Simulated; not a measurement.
# Pt4P8, RPBE: a self-consistent calculation at fixed positions

Program: an electronic-structure code (development build), plane waves with its own PAW datasets. The cell matches entry 1539188 of the Crystallography Open Database, at 1.022 times its volume per atom.

## Input

Lengths are in Å, energies in eV and positions fractional. Keys for the starting density, mixing and convergence are left out.

```yaml
crystal:
  lattice:
    - [5.73485633, 0.0, 0.0]
    - [0.0, 5.73485633, 0.0]
    - [0.0, 0.0, 5.73485633]
  atoms:
    - { symbol: Pt, position: [0.0, 0.0, 0.0] }
    - { symbol: Pt, position: [0.5, 0.0, 0.5] }
    - { symbol: Pt, position: [0.5, 0.5, 0.0] }
    - { symbol: Pt, position: [0.0, 0.5, 0.5] }
    - { symbol: P, position: [0.38, 0.38, 0.38] }
    - { symbol: P, position: [0.12, 0.62, 0.88] }
    - { symbol: P, position: [0.88, 0.12, 0.62] }
    - { symbol: P, position: [0.62, 0.88, 0.12] }
    - { symbol: P, position: [0.62, 0.62, 0.62] }
    - { symbol: P, position: [0.88, 0.38, 0.12] }
    - { symbol: P, position: [0.12, 0.88, 0.38] }
    - { symbol: P, position: [0.38, 0.12, 0.88] }
kpoints:
  mp_grid: { grid: [3, 3, 3], shift: [0.5, 0.5, 0.5] }
magnetization:
  spin_polarized: false
scf:
  occupations: { method: fermi_dirac, width: 0.0105 }
  lower_state_search: "off"
hamiltonian:
  pseudopotentials: { kind: paw }
  xc: rpbe
basis:
  ecutwfc: 420
```

## Result

- Free energy: -56225.9423 eV per cell, -4685.4952 eV per atom (its zero depends on the PAW datasets)
- Energy extrapolated to zero smearing: -56225.9423 eV per cell
- Valence electrons: 112
- k-points at the start of the run: 4
- Spin: not polarised

Electrons near each atom are the smooth valence density's integral over a sphere (radii in Å: Pt 1.40, P 1.39). The spheres may overlap, only waves up to 11 Å⁻¹ are summed, and the values aren't ionic charges.

| Atom | Electrons |
|---|---|
| Pt 1 | 17.43 |
| Pt 2 | 17.43 |
| Pt 3 | 17.43 |
| Pt 4 | 17.43 |
| P 5 | 4.83 |
| P 6 | 4.83 |
| P 7 | 4.83 |
| P 8 | 4.83 |
| P 9 | 4.83 |
| P 10 | 4.83 |
| P 11 | 4.83 |
| P 12 | 4.83 |

Long-wave Fourier components of the smooth valence density, as the integral over the cell of the density times exp(-iG·r), in electrons:

| h k l | d, Å | Re | Im |
|---|---|---|---|
| 1 1 1 | 3.311 | 40.4 | 0.00 |
| 1 1 -1 | 3.311 | 40.4 | 0.00 |
| 1 -1 1 | 3.311 | 40.4 | 0.00 |
| 1 -1 -1 | 3.311 | 40.4 | 0.00 |
| 0 0 2 | 2.867 | 42.3 | 0.00 |
| 0 2 0 | 2.867 | 42.3 | 0.00 |
| 2 0 0 | 2.867 | 42.3 | 0.00 |
| 0 2 1 | 2.565 | 6.15 | 0.00 |
| 0 2 -1 | 2.565 | -6.15 | 0.00 |
| 1 0 2 | 2.565 | 6.15 | 0.00 |
| 1 0 -2 | 2.565 | -6.15 | 0.00 |
| 2 1 0 | 2.565 | 6.15 | 0.00 |
| 2 -1 0 | 2.565 | -6.15 | 0.00 |
| 1 1 2 | 2.341 | -3.23 | 0.00 |

This state isn't known to be the ground state.
